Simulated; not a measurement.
# LuSi2Pt2, PBE with spin-orbit coupling: a self-consistent calculation at fixed positions

Program: an electronic-structure code (development build), plane waves with its own PAW datasets. The cell is a known structure type with other elements put in, at an estimated volume. It was generated, and needn't be a real material.

## Input

Lengths are in Å, energies in eV and positions fractional. Keys for the starting density, mixing and convergence are left out.

```yaml
crystal:
  lattice:
    - [0.0, 4.195152, 0.0]
    - [4.195152, 0.0, 0.0]
    - [2.097576, 2.097576, -4.776135]
  atoms:
    - { symbol: Lu, position: [0.0, 0.0, 0.0] }
    - { symbol: Si, position: [0.378, 0.378, 0.244] }
    - { symbol: Si, position: [0.622, 0.622, 0.756] }
    - { symbol: Pt, position: [0.75, 0.25, 0.5] }
    - { symbol: Pt, position: [0.25, 0.75, 0.5] }
kpoints:
  mp_grid: { grid: [5, 5, 4], shift: [0.5, 0.5, 0.5] }
magnetization:
  noncollinear: true
  spin_orbit: true
scf:
  occupations: { method: fermi_dirac }
hamiltonian:
  pseudopotentials: { kind: paw_fr }
  xc: pbe
basis:
  ecutwfc: 420
```

## Result

- Free energy: -41141.1300 eV per cell, -8228.2260 eV per atom (its zero depends on the PAW datasets)
- Energy extrapolated to zero smearing: -41141.0865 eV per cell
- Valence electrons: 69
- k-points at the start of the run: 30
- Spin: spinor wavefunctions, with every site's spin moment under 0.01 μB

Electrons near each atom are the smooth valence density's integral over a sphere (radii in Å: Lu 1.40, Si 1.40, Pt 1.40). The spheres may overlap, only waves up to 11 Å⁻¹ are summed, and the values aren't ionic charges.

| Atom | Electrons |
|---|---|
| Lu 1 | 22.80 |
| Si 2 | 3.93 |
| Si 3 | 3.93 |
| Pt 4 | 17.28 |
| Pt 5 | 17.28 |

Long-wave Fourier components of the smooth valence density, as its integral over the cell times exp(-iG·r), in electrons:

| h k l | d, Å | Re | Im |
|---|---|---|---|
| 0 0 1 | 4.776 | -7.93 | 0.00 |
| 0 1 0 | 3.841 | 16.7 | 0.00 |
| 0 1 1 | 3.841 | 16.7 | 0.00 |
| 1 0 0 | 3.841 | 16.7 | 0.00 |
| 1 0 1 | 3.841 | 16.7 | 0.00 |
| 1 1 1 | 2.966 | -2.42 | 0.00 |
| 1 -1 0 | 2.966 | -2.42 | 0.00 |
| 0 1 2 | 2.536 | 16.1 | 0.00 |
| 0 1 -1 | 2.536 | 16.1 | 0.00 |
| 1 0 2 | 2.536 | 16.1 | 0.00 |
| 1 0 -1 | 2.536 | 16.1 | 0.00 |
| 1 1 0 | 2.520 | 33.3 | 0.00 |
| 1 1 2 | 2.520 | 33.3 | 0.00 |
| 1 -1 1 | 2.520 | 33.3 | 0.00 |

This state isn't known to be the ground state.
